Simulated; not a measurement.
# Sr2MoMgO6, r2SCAN: a self-consistent calculation at fixed positions

Program: an electronic-structure code (development build), plane waves with its own PAW datasets. The cell is a slab in vacuum. It was generated, and needn't be a real material.

## Input

Lengths are in Å, energies in eV and positions fractional. Keys for the starting density, mixing and convergence are left out.

```yaml
crystal:
  lattice:
    - [5.576931, 0.0, 0.0]
    - [0.149004, -5.659096, 0.0]
    - [0.0, 0.0, 19.29103576]
  atoms:
    - { symbol: Sr, position: [0.128011, 0.644261, 0.55553074], spin: 0.0 }
    - { symbol: Sr, position: [0.623077, 0.128502, 0.55579306], spin: 0.0 }
    - { symbol: Mo, position: [0.11302, 0.156746, 0.45080808], spin: 2.0 }
    - { symbol: Mg, position: [0.619879, 0.657837, 0.44462012], spin: 0.0 }
    - { symbol: O, position: [0.610296, 0.64775, 0.55938084], spin: 0.0 }
    - { symbol: O, position: [0.14227, 0.12031, 0.54779486], spin: 0.0 }
    - { symbol: O, position: [0.422693, 0.341397, 0.44814102], spin: 0.0 }
    - { symbol: O, position: [0.836327, 0.926784, 0.44606995], spin: 0.0 }
    - { symbol: O, position: [0.901349, 0.384224, 0.44061916], spin: 0.0 }
    - { symbol: O, position: [0.354295, 0.870932, 0.4503362], spin: 0.0 }
kpoints:
  mp_grid: { grid: [3, 3, 1], shift: [0.0, 0.5, 0.0] }
magnetization:
  spin_polarized: true
scf:
  occupations: { method: gaussian, width: 0.1179 }
hamiltonian:
  pseudopotentials: { kind: paw }
  xc: r2scan
efield:
  axis: 3
  dipole_correction: true
basis:
  ecutwfc: 500
```

## Result

- Free energy: -17421.8229 eV per cell, -1742.1823 eV per atom (its zero depends on the PAW datasets)
- Energy extrapolated to zero smearing: -17421.8229 eV per cell
- Valence electrons: 80
- k-points at the start of the run: 5
- Spin: collinear, with every site's spin moment under 0.01 μB

Electrons near each atom are the smooth valence density's integral over a sphere (radii in Å: Sr 1.40, Mo 1.40, Mg 1.40, O 0.95). The spheres may overlap, only waves up to 11 Å⁻¹ are summed, and the values aren't ionic charges.

| Atom | Electrons |
|---|---|
| Sr 1 | 7.94 |
| Sr 2 | 7.97 |
| Mo 3 | 13.36 |
| Mg 4 | 9.60 |
| O 5 | 5.54 |
| O 6 | 5.69 |
| O 7 | 5.61 |
| O 8 | 5.65 |
| O 9 | 5.78 |
| O 10 | 5.67 |

Long-wave Fourier components of the smooth valence density, as the integral over the cell of the density times exp(-iG·r), in electrons:

| h k l | d, Å | Re | Im |
|---|---|---|---|
| 0 0 1 | 19.291 | -74.6 | -4.96 |
| 0 0 2 | 9.646 | 59.5 | 9.45 |
| 0 0 3 | 6.430 | -38.2 | -13.0 |
| 0 1 0 | 5.659 | 4.42 | -2.54 |
| 1 0 0 | 5.575 | -0.12 | -1.21 |
| 0 1 1 | 5.430 | -6.19 | 1.92 |
| 0 1 -1 | 5.430 | -2.49 | 3.07 |
| 1 0 1 | 5.356 | 0.35 | 0.35 |
| 1 0 -1 | 5.356 | -0.27 | 2.43 |
| 0 1 2 | 4.881 | 7.31 | -1.39 |
| 0 1 -2 | 4.881 | 0.87 | -3.37 |
| 1 0 2 | 4.827 | -0.46 | -0.13 |
| 1 0 -2 | 4.827 | 0.82 | -3.56 |
| 0 0 4 | 4.823 | 14.7 | 15.0 |

This state isn't known to be the ground state.
